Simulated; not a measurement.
# Th2Mg4, PBE: a self-consistent calculation at fixed positions

Program: an electronic-structure code (development build), plane waves with its own PAW datasets. The cell is strained, with displaced atoms. It was generated, and needn't be a real material.

## Input

Lengths are in Å, energies in eV and positions fractional. Keys for the starting density, mixing and convergence are left out.

```yaml
crystal:
  lattice:
    - [-0.005198, 4.32917, 4.330583]
    - [4.335093, -0.004996, 4.330381]
    - [4.331907, 4.325782, -0.00181]
  atoms:
    - { symbol: Th, position: [0.983147, 0.992385, 0.976183] }
    - { symbol: Th, position: [0.279142, 0.215366, 0.26814] }
    - { symbol: Mg, position: [0.608552, 0.662004, 0.603197] }
    - { symbol: Mg, position: [0.162796, 0.577028, 0.634615] }
    - { symbol: Mg, position: [0.622236, 0.633569, 0.146415] }
    - { symbol: Mg, position: [0.608595, 0.118519, 0.599331] }
kpoints:
  mp_grid: { grid: [4, 4, 4], shift: [0.5, 0.0, 0.5] }
magnetization:
  spin_polarized: false
scf:
  occupations: { method: fermi_dirac, width: 0.1391 }
  lower_state_search: "off"
hamiltonian:
  pseudopotentials: { kind: paw }
  xc: pbe
basis:
  ecutwfc: 420
```

## Result

- Free energy: -34162.0483 eV per cell, -5693.6747 eV per atom (its zero depends on the PAW datasets)
- Energy extrapolated to zero smearing: -34161.8399 eV per cell
- Valence electrons: 64
- k-points at the start of the run: 32
- Spin: not polarised

Electrons near each atom are the smooth valence density's integral over a sphere (radii in Å: Th 1.40, Mg 1.40). The spheres may overlap, only waves up to 11 Å⁻¹ are summed, and the values aren't ionic charges.

| Atom | Electrons |
|---|---|
| Th 1 | 8.48 |
| Th 2 | 8.50 |
| Mg 3 | 9.01 |
| Mg 4 | 8.97 |
| Mg 5 | 8.98 |
| Mg 6 | 9.01 |

Long-wave Fourier components of the smooth valence density, as its integral over the cell times exp(-iG·r), in electrons:

| h k l | d, Å | Re | Im |
|---|---|---|---|
| 1 0 0 | 5.006 | -8.85 | 2.72 |
| 0 1 0 | 5.006 | -2.15 | 4.73 |
| 0 0 1 | 5.001 | -7.63 | 3.31 |
| 1 1 1 | 4.998 | -3.04 | -2.54 |
| 0 1 1 | 4.336 | 0.96 | 0.59 |
| 1 1 0 | 4.331 | -3.19 | 0.78 |
| 1 0 1 | 4.330 | 7.62 | 3.84 |
| 1 -1 0 | 3.067 | 7.99 | 4.83 |
| 1 0 -1 | 3.065 | 7.83 | -0.92 |
| 1 2 1 | 3.064 | 7.51 | 1.58 |
| 0 1 -1 | 3.063 | 6.56 | 1.12 |
| 2 1 1 | 3.062 | 6.77 | 3.12 |
| 1 1 2 | 3.061 | 6.83 | 4.88 |
| 1 -1 -1 | 2.616 | 14.9 | 8.59 |

This state isn't known to be the ground state.
